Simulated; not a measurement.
# Bi2Cl6, a composed functional: a self-consistent calculation at fixed positions

Program: an electronic-structure code (development build), plane waves with its own PAW datasets. The cell is a known structure type with other elements put in, at an estimated volume. It was generated, and needn't be a real material.

## Input

Lengths are in Å, energies in eV and positions fractional. Keys for the starting density, mixing and convergence are left out.

```yaml
crystal:
  lattice:
    - [3.760864, 6.514007, 0.0]
    - [-3.760864, 6.514007, 0.0]
    - [0.0, 0.0, 4.268668]
  atoms:
    - { symbol: Bi, position: [0.3333, 0.3334, 0.25] }
    - { symbol: Bi, position: [0.6666, 0.6667, 0.75] }
    - { symbol: Cl, position: [0.3882, 0.9136, 0.25] }
    - { symbol: Cl, position: [0.0864, 0.3018, 0.75] }
    - { symbol: Cl, position: [0.6982, 0.3882, 0.25] }
    - { symbol: Cl, position: [0.6118, 0.0864, 0.75] }
    - { symbol: Cl, position: [0.9136, 0.6982, 0.25] }
    - { symbol: Cl, position: [0.3018, 0.6118, 0.75] }
kpoints:
  mp_grid: { grid: [2, 2, 3], shift: [0, 0, 0] }
magnetization:
  spin_polarized: false
scf:
  occupations: { method: fermi_dirac, width: 0.0914 }
hamiltonian:
  pseudopotentials: { kind: paw }
  xc:
    exchange: pbe
    correlation: pbe
    exx: { coeff: 0.337, omega: 0.152 }
basis:
  ecutwfc: 420
```

## Result

The hybrid ran on the mesh above. Its free energy and density were then corrected to a 3×3×4 mesh, by adding the change that a PBE run showed between the two meshes.

- Free energy: -31292.6165 eV per cell, -3911.5771 eV per atom (its zero depends on the PAW datasets)
- Valence electrons: 72
- k-points at the start of the run: 8
- Spin: not polarised

Electrons near each atom are the smooth valence density's integral over a sphere (radii in Å: Bi 1.40, Cl 1.28). The spheres may overlap, only waves up to 11 Å⁻¹ are summed, and the values aren't ionic charges.

| Atom | Electrons |
|---|---|
| Bi 1 | 12.32 |
| Bi 2 | 12.32 |
| Cl 3 | 6.20 |
| Cl 4 | 6.21 |
| Cl 5 | 6.21 |
| Cl 6 | 6.20 |
| Cl 7 | 6.21 |
| Cl 8 | 6.21 |

Long-wave Fourier components of the smooth valence density, as the integral over the cell of the density times exp(-iG·r), in electrons:

| h k l | d, Å | Re | Im |
|---|---|---|---|
| 0 1 0 | 6.514 | -15.2 | 0.00 |
| 1 0 0 | 6.514 | -15.2 | 0.00 |
| 1 1 0 | 6.514 | -15.1 | 0.00 |
| 1 -1 0 | 3.761 | 8.59 | 0.01 |
| 1 2 0 | 3.761 | 8.59 | -0.01 |
| 2 1 0 | 3.761 | 8.59 | 0.01 |
| 0 1 1 | 3.570 | -8.51 | 0.01 |
| 0 1 -1 | 3.570 | 8.51 | -0.01 |
| 1 0 1 | 3.570 | -8.51 | 0.00 |
| 1 0 -1 | 3.570 | 8.51 | 0.00 |
| 1 1 1 | 3.570 | 8.52 | 0.00 |
| 1 1 -1 | 3.570 | -8.52 | 0.00 |
| 0 2 0 | 3.257 | -9.49 | 0.01 |
| 2 0 0 | 3.257 | -9.49 | -0.01 |

This state isn't known to be the ground state.
